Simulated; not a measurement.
# Cl6Tl4Sn2, r2SCAN with spin-orbit coupling: a self-consistent calculation at fixed positions

Program: an electronic-structure code (development build), plane waves with its own PAW datasets. The cell is a known structure type with other elements put in, at an estimated volume. It was generated, and needn't be a real material.

## Input

Lengths are in Å, energies in eV and positions fractional. Keys for the starting density, mixing and convergence are left out.

```yaml
crystal:
  lattice:
    - [0.0, 3.96276, 0.0]
    - [11.905322, -1.98138, 0.0]
    - [0.537495, 0.0, -7.61012]
  atoms:
    - { symbol: Cl, position: [0.087, 0.174, 0.9884] }
    - { symbol: Cl, position: [0.913, 0.826, 0.0116] }
    - { symbol: Tl, position: [0.5059, 0.0118, 0.7475] }
    - { symbol: Tl, position: [0.4941, 0.9882, 0.2525] }
    - { symbol: Tl, position: [0.3364, 0.6728, 0.7875] }
    - { symbol: Tl, position: [0.6636, 0.3272, 0.2125] }
    - { symbol: Sn, position: [0.1491, 0.2982, 0.7188] }
    - { symbol: Sn, position: [0.8509, 0.7018, 0.2812] }
    - { symbol: Cl, position: [0.0894, 0.1788, 0.472] }
    - { symbol: Cl, position: [0.9106, 0.8212, 0.528] }
    - { symbol: Cl, position: [0.7141, 0.4282, 0.712] }
    - { symbol: Cl, position: [0.2859, 0.5718, 0.288] }
kpoints:
  mp_grid: { grid: [5, 2, 3], shift: [0.0, 0.5, 0.0] }
magnetization:
  noncollinear: true
  spin_orbit: true
scf:
  occupations: { method: fermi_dirac }
hamiltonian:
  pseudopotentials: { kind: paw_fr }
  xc: r2scan
basis:
  ecutwfc: 500
```

## Result

- Free energy: -64264.6944 eV per cell, -5355.3912 eV per atom (its zero depends on the PAW datasets)
- Energy extrapolated to zero smearing: -64264.6143 eV per cell
- Valence electrons: 122
- k-points at the start of the run: 15
- Spin: spinor wavefunctions, with every site's spin moment under 0.01 μB

Electrons near each atom are the smooth valence density's integral over a sphere (radii in Å: Cl 1.28, Tl 1.40, Sn 1.40). The spheres may overlap, only waves up to 11 Å⁻¹ are summed, and the values aren't ionic charges.

| Atom | Electrons |
|---|---|
| Cl 1 | 6.24 |
| Cl 2 | 6.24 |
| Tl 3 | 11.17 |
| Tl 4 | 11.17 |
| Tl 5 | 11.15 |
| Tl 6 | 11.15 |
| Sn 7 | 12.30 |
| Sn 8 | 12.30 |
| Cl 9 | 6.25 |
| Cl 10 | 6.25 |
| Cl 11 | 6.29 |
| Cl 12 | 6.29 |

Long-wave Fourier components of the smooth valence density, as its integral over the cell times exp(-iG·r), in electrons:

| h k l | d, Å | Re | Im |
|---|---|---|---|
| 0 1 0 | 11.876 | 5.10 | 0.00 |
| 0 0 1 | 7.610 | -2.68 | 0.00 |
| 0 1 1 | 6.623 | 10.8 | 0.00 |
| 0 1 -1 | 6.212 | -7.45 | 0.00 |
| 0 2 0 | 5.938 | -17.0 | 0.00 |
| 0 2 1 | 4.850 | -3.07 | 0.00 |
| 0 2 -1 | 4.529 | 1.87 | 0.00 |
| 0 3 0 | 3.959 | 29.3 | 0.00 |
| 1 0 0 | 3.909 | -0.87 | 0.00 |
| 1 -1 0 | 3.909 | -0.87 | 0.00 |
| 0 0 2 | 3.805 | -40.4 | 0.00 |
| 0 1 2 | 3.700 | -1.04 | 0.00 |
| 0 3 1 | 3.618 | 3.71 | 0.00 |
| 0 1 -2 | 3.552 | 21.3 | 0.00 |

This state isn't known to be the ground state.
